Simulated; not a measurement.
# Nd4Pb2Zn10, a composed functional: a self-consistent calculation at fixed positions

Program: an electronic-structure code (development build), plane waves with its own PAW datasets. The cell is a known structure type with other elements put in, then strained and with its atoms displaced. It was generated, and needn't be a real material.

## Input

Lengths are in Å, energies in eV and positions fractional. Keys for the starting density, mixing and convergence are left out.

```yaml
crystal:
  lattice:
    - [4.566417, -0.038494, -0.022148]
    - [2.354925, -8.266024, -0.114597]
    - [0.045272, -0.113582, -9.440103]
  atoms:
    - { symbol: Nd, position: [0.835175, 0.392751, 0.73946] }
    - { symbol: Nd, position: [0.248627, 0.605788, 0.263426] }
    - { symbol: Nd, position: [0.031769, 0.991936, 0.998082] }
    - { symbol: Nd, position: [0.017951, 0.00104, 0.487392] }
    - { symbol: Pb, position: [0.416415, 0.122056, 0.740117] }
    - { symbol: Pb, position: [0.538525, 0.885435, 0.261833] }
    - { symbol: Zn, position: [0.179688, 0.622061, 0.89463] }
    - { symbol: Zn, position: [0.817726, 0.354332, 0.393302] }
    - { symbol: Zn, position: [0.788729, 0.392713, 0.11504] }
    - { symbol: Zn, position: [0.152401, 0.624866, 0.620816] }
    - { symbol: Zn, position: [0.322504, 0.32974, 0.972686] }
    - { symbol: Zn, position: [0.673536, 0.717643, 0.457298] }
    - { symbol: Zn, position: [0.688298, 0.668396, 0.017473] }
    - { symbol: Zn, position: [0.306255, 0.31441, 0.509531] }
    - { symbol: Zn, position: [0.593535, 0.781577, 0.754124] }
    - { symbol: Zn, position: [0.351183, 0.226223, 0.264297] }
kpoints:
  mp_grid: { grid: [4, 3, 2], shift: [0.5, 0.0, 0.5] }
magnetization:
  spin_polarized: false
scf:
  occupations: { method: fermi_dirac }
  lower_state_search: "off"
hamiltonian:
  pseudopotentials: { kind: paw }
  xc: { exchange: { rpbe: 0.34, pbe: 0.66 }, correlation: pbesol }
basis:
  ecutwfc: 420
```

## Result

- Free energy: -86500.7956 eV per cell, -5406.2997 eV per atom (its zero depends on the PAW datasets)
- Energy extrapolated to zero smearing: -86499.4761 eV per cell
- Valence electrons: 204
- k-points at the start of the run: 12
- Spin: not polarised

Electrons near each atom are the smooth valence density's integral over a sphere (radii in Å: Nd 1.40, Pb 1.40, Zn 1.40). The spheres may overlap, only waves up to 11 Å⁻¹ are summed, and the values aren't ionic charges.

| Atom | Electrons |
|---|---|
| Nd 1 | 11.55 |
| Nd 2 | 11.56 |
| Nd 3 | 11.45 |
| Nd 4 | 11.50 |
| Pb 5 | 12.27 |
| Pb 6 | 12.38 |
| Zn 7 | 11.31 |
| Zn 8 | 11.33 |
| Zn 9 | 11.27 |
| Zn 10 | 11.22 |
| Zn 11 | 11.25 |
| Zn 12 | 11.51 |
| Zn 13 | 11.34 |
| Zn 14 | 11.43 |
| Zn 15 | 11.11 |
| Zn 16 | 11.20 |

Long-wave Fourier components of the smooth valence density, as its integral over the cell times exp(-iG·r), in electrons:

| h k l | d, Å | Re | Im |
|---|---|---|---|
| 0 0 1 | 9.438 | -3.88 | -2.21 |
| 0 1 0 | 8.244 | -21.9 | 0.35 |
| 0 1 1 | 6.285 | -10.7 | 2.59 |
| 0 1 -1 | 6.135 | -0.76 | 4.37 |
| 0 0 2 | 4.719 | 3.86 | 9.52 |
| 1 1 0 | 4.420 | -22.4 | -6.81 |
| 1 0 0 | 4.381 | -9.18 | -8.12 |
| 0 1 2 | 4.139 | -6.63 | 2.60 |
| 0 2 0 | 4.122 | -20.8 | 4.19 |
| 0 1 -2 | 4.053 | -3.44 | -2.88 |
| 1 1 1 | 4.027 | -2.66 | -5.89 |
| 1 1 -1 | 3.979 | 12.1 | 4.35 |
| 1 0 1 | 3.978 | 4.30 | 6.11 |
| 1 0 -1 | 3.970 | -6.78 | -4.99 |

This state isn't known to be the ground state.
